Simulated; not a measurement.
# Au4Pb2P3, a composed functional: a self-consistent calculation at fixed positions

Program: an electronic-structure code (development build), plane waves with its own PAW datasets. The cell is a crystal's, with a point defect. It was generated, and needn't be a real material.

## Input

Lengths are in Å, energies in eV and positions fractional. Keys for the starting density, mixing and convergence are left out.

```yaml
crystal:
  lattice:
    - [3.429113, -0.010432, -0.028301]
    - [1.732883, -5.747455, -0.046654]
    - [0.098102, -0.064131, -11.259167]
  atoms:
    - { symbol: Au, position: [0.214832, 0.564361, 0.770796] }
    - { symbol: Au, position: [0.680829, 0.470383, 0.260157] }
    - { symbol: Au, position: [0.975585, 0.961872, 0.001667] }
    - { symbol: Au, position: [0.029316, 0.991976, 0.502155] }
    - { symbol: Pb, position: [0.452675, 0.061908, 0.729239] }
    - { symbol: Pb, position: [0.523286, 0.917223, 0.235247] }
    - { symbol: P, position: [0.221208, 0.601044, 0.938349] }
    - { symbol: P, position: [0.797009, 0.38017, 0.450558] }
    - { symbol: P, position: [0.8232, 0.383458, 0.039967] }
kpoints:
  mp_grid: { grid: [6, 3, 2], shift: [0.5, 0.5, 0.5] }
magnetization:
  spin_polarized: false
scf:
  occupations: { method: fermi_dirac }
  lower_state_search: "off"
hamiltonian:
  pseudopotentials: { kind: paw }
  xc: { exchange: r2scan, correlation: pbesol }
basis:
  ecutwfc: 500
```

## Result

- Free energy: -78861.2539 eV per cell, -8762.3615 eV per atom (its zero depends on the PAW datasets)
- Energy extrapolated to zero smearing: -78861.1979 eV per cell
- Valence electrons: 119
- k-points at the start of the run: 18
- Spin: not polarised

Electrons near each atom are the smooth valence density's integral over a sphere (radii in Å: Au 1.40, Pb 1.40, P 1.39). The spheres may overlap, only waves up to 11 Å⁻¹ are summed, and the values aren't ionic charges.

| Atom | Electrons |
|---|---|
| Au 1 | 18.22 |
| Au 2 | 18.05 |
| Au 3 | 18.01 |
| Au 4 | 17.81 |
| Pb 5 | 11.90 |
| Pb 6 | 11.96 |
| P 7 | 6.07 |
| P 8 | 4.57 |
| P 9 | 4.54 |

Long-wave Fourier components of the smooth valence density, as its integral over the cell times exp(-iG·r), in electrons:

| h k l | d, Å | Re | Im |
|---|---|---|---|
| 0 0 1 | 11.257 | 5.04 | -0.96 |
| 0 1 0 | 5.742 | 13.0 | 6.62 |
| 0 0 2 | 5.629 | -12.4 | 3.53 |
| 0 1 1 | 5.138 | -6.10 | 9.16 |
| 0 1 -1 | 5.092 | -2.72 | 4.80 |
| 0 1 2 | 4.042 | 31.3 | -13.4 |
| 0 1 -2 | 3.997 | 35.2 | 9.60 |
| 0 0 3 | 3.752 | -0.48 | -0.14 |
| 1 1 0 | 3.291 | 20.5 | 1.00 |
| 1 0 0 | 3.280 | 8.42 | -0.58 |
| 1 1 1 | 3.175 | -27.2 | 4.34 |
| 1 0 1 | 3.160 | 29.6 | 8.19 |
| 0 1 3 | 3.158 | -0.82 | -2.70 |
| 1 1 -1 | 3.142 | 26.7 | 15.0 |

This state isn't known to be the ground state.
